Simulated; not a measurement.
# Bi2As2O8, r2SCAN: a self-consistent calculation at fixed positions

Program: an electronic-structure code (development build), plane waves with its own PAW datasets. The cell matches entry 9007425 of the Crystallography Open Database, at 1.047 times its volume per atom.

## Input

Lengths are in Å, energies in eV and positions fractional. Keys for the starting density, mixing and convergence are left out.

```yaml
crystal:
  lattice:
    - [0.0, 5.158529, 0.0]
    - [5.158529, 0.0, 0.0]
    - [2.579265, 2.579265, -5.940433]
  atoms:
    - { symbol: Bi, position: [0.5, 0.5, 0.0] }
    - { symbol: Bi, position: [0.25, 0.75, 0.5] }
    - { symbol: As, position: [0.0, 0.0, 0.0] }
    - { symbol: As, position: [0.75, 0.25, 0.5] }
    - { symbol: O, position: [0.229, 0.293, 0.84] }
    - { symbol: O, position: [0.043, 0.181, 0.34] }
    - { symbol: O, position: [0.931, 0.867, 0.84] }
    - { symbol: O, position: [0.617, 0.479, 0.34] }
    - { symbol: O, position: [0.521, 0.957, 0.66] }
    - { symbol: O, position: [0.707, 0.069, 0.16] }
    - { symbol: O, position: [0.819, 0.383, 0.66] }
    - { symbol: O, position: [0.133, 0.771, 0.16] }
kpoints:
  mp_grid: { grid: [4, 4, 3], shift: [0.0, 0.0, 0.0] }
magnetization:
  spin_polarized: false
scf:
  occupations: { method: tetrahedron }
  lower_state_search: "off"
hamiltonian:
  pseudopotentials: { kind: paw }
  xc: r2scan
basis:
  ecutwfc: 500
```

## Result

- Free energy: -39094.8105 eV per cell, -3257.9009 eV per atom (its zero depends on the PAW datasets)
- Valence electrons: 108
- k-points at the start of the run: 26
- Spin: not polarised

Electrons near each atom are the smooth valence density's integral over a sphere (radii in Å: Bi 1.40, As 1.40, O 0.95). The spheres may overlap, only waves up to 11 Å⁻¹ are summed, and the values aren't ionic charges.

| Atom | Electrons |
|---|---|
| Bi 1 | 12.33 |
| Bi 2 | 12.33 |
| As 3 | 17.48 |
| As 4 | 17.48 |
| O 5 | 5.85 |
| O 6 | 5.85 |
| O 7 | 5.85 |
| O 8 | 5.85 |
| O 9 | 5.85 |
| O 10 | 5.85 |
| O 11 | 5.85 |
| O 12 | 5.85 |

Long-wave Fourier components of the smooth valence density, as its integral over the cell times exp(-iG·r), in electrons:

| h k l | d, Å | Re | Im |
|---|---|---|---|
| 0 1 0 | 4.732 | 7.19 | -7.19 |
| 0 1 1 | 4.732 | 7.19 | 7.19 |
| 1 0 0 | 4.732 | 7.19 | 7.19 |
| 1 0 1 | 4.732 | 7.19 | -7.19 |
| 0 1 2 | 3.141 | 5.69 | -5.69 |
| 0 1 -1 | 3.141 | 5.69 | 5.69 |
| 1 0 2 | 3.141 | 5.69 | 5.69 |
| 1 0 -1 | 3.141 | 5.69 | -5.69 |
| 1 -1 1 | 3.108 | 38.7 | 0.00 |
| 1 -1 -1 | 3.108 | 38.7 | 0.00 |
| 1 1 0 | 3.108 | 38.7 | 0.00 |
| 1 1 2 | 3.108 | 38.7 | 0.00 |
| 0 0 2 | 2.970 | 19.6 | 0.00 |
| 0 2 1 | 2.579 | 11.6 | 0.00 |

This state isn't known to be the ground state.
